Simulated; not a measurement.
# S2O8Cd2, a composed functional: a self-consistent calculation at fixed positions

Program: an electronic-structure code (development build), plane waves with its own PAW datasets. The cell is a known structure type with other elements put in, then strained and with its atoms displaced. It was generated, and needn't be a real material.

## Input

Lengths are in Å, energies in eV and positions fractional. Keys for the starting density, mixing and convergence are left out.

```yaml
crystal:
  lattice:
    - [2.832605, 4.294234, -0.01759]
    - [2.784889, -4.262998, 0.021023]
    - [-0.004463, 0.032864, -7.306055]
  atoms:
    - { symbol: S, position: [0.374629, 0.660645, 0.746787] }
    - { symbol: S, position: [0.671353, 0.341893, 0.250838] }
    - { symbol: O, position: [0.274284, 0.757828, 0.942681] }
    - { symbol: O, position: [0.740581, 0.235209, 0.446926] }
    - { symbol: O, position: [0.73673, 0.233801, 0.05812] }
    - { symbol: O, position: [0.265022, 0.756394, 0.547253] }
    - { symbol: Cd, position: [0.005422, 0.999035, 0.000349] }
    - { symbol: Cd, position: [0.001043, 0.984643, 0.494738] }
    - { symbol: O, position: [0.720816, 0.777312, 0.746199] }
    - { symbol: O, position: [0.288209, 0.208715, 0.254032] }
    - { symbol: O, position: [0.787651, 0.739184, 0.251974] }
    - { symbol: O, position: [0.218165, 0.296867, 0.755906] }
kpoints:
  mp_grid: { grid: [4, 4, 3], shift: [0.5, 0.0, 0.0] }
magnetization:
  spin_polarized: false
scf:
  occupations: { method: cold, width: 0.0752 }
  lower_state_search: "off"
hamiltonian:
  pseudopotentials: { kind: paw }
  xc: { exchange: b88, correlation: none }
basis:
  ecutwfc: 420
```

## Result

- Free energy: -22662.7351 eV per cell, -1888.5613 eV per atom (its zero depends on the PAW datasets)
- Energy extrapolated to zero smearing: -22662.7351 eV per cell
- Valence electrons: 100
- k-points at the start of the run: 24
- Spin: not polarised

Electrons near each atom are the smooth valence density's integral over a sphere (radii in Å: S 1.32, O 0.95, Cd 1.40). The spheres may overlap, only waves up to 11 Å⁻¹ are summed, and the values aren't ionic charges.

| Atom | Electrons |
|---|---|
| S 1 | 6.99 |
| S 2 | 6.74 |
| O 3 | 5.66 |
| O 4 | 5.67 |
| O 5 | 5.71 |
| O 6 | 5.62 |
| Cd 7 | 18.64 |
| Cd 8 | 18.71 |
| O 9 | 5.71 |
| O 10 | 5.57 |
| O 11 | 5.55 |
| O 12 | 5.65 |

Long-wave Fourier components of the smooth valence density, as the integral over the cell of the density times exp(-iG·r), in electrons:

| h k l | d, Å | Re | Im |
|---|---|---|---|
| 0 0 1 | 7.306 | -0.45 | -0.89 |
| 1 0 0 | 4.720 | 26.5 | -0.10 |
| 0 1 0 | 4.672 | 30.6 | 2.10 |
| 1 -1 0 | 4.278 | 27.6 | -0.64 |
| 1 0 1 | 3.972 | 11.5 | -1.87 |
| 1 0 -1 | 3.958 | -12.0 | 0.73 |
| 0 1 -1 | 3.947 | 12.1 | 0.55 |
| 0 1 1 | 3.925 | -11.9 | -3.97 |
| 1 -1 1 | 3.707 | -13.5 | 1.49 |
| 1 -1 -1 | 3.677 | 13.7 | 0.86 |
| 0 0 2 | 3.653 | 19.7 | 1.60 |
| 1 0 2 | 2.894 | 28.5 | -0.31 |
| 0 1 -2 | 2.886 | 29.0 | 0.59 |
| 1 0 -2 | 2.883 | 26.1 | -1.89 |

This state isn't known to be the ground state.
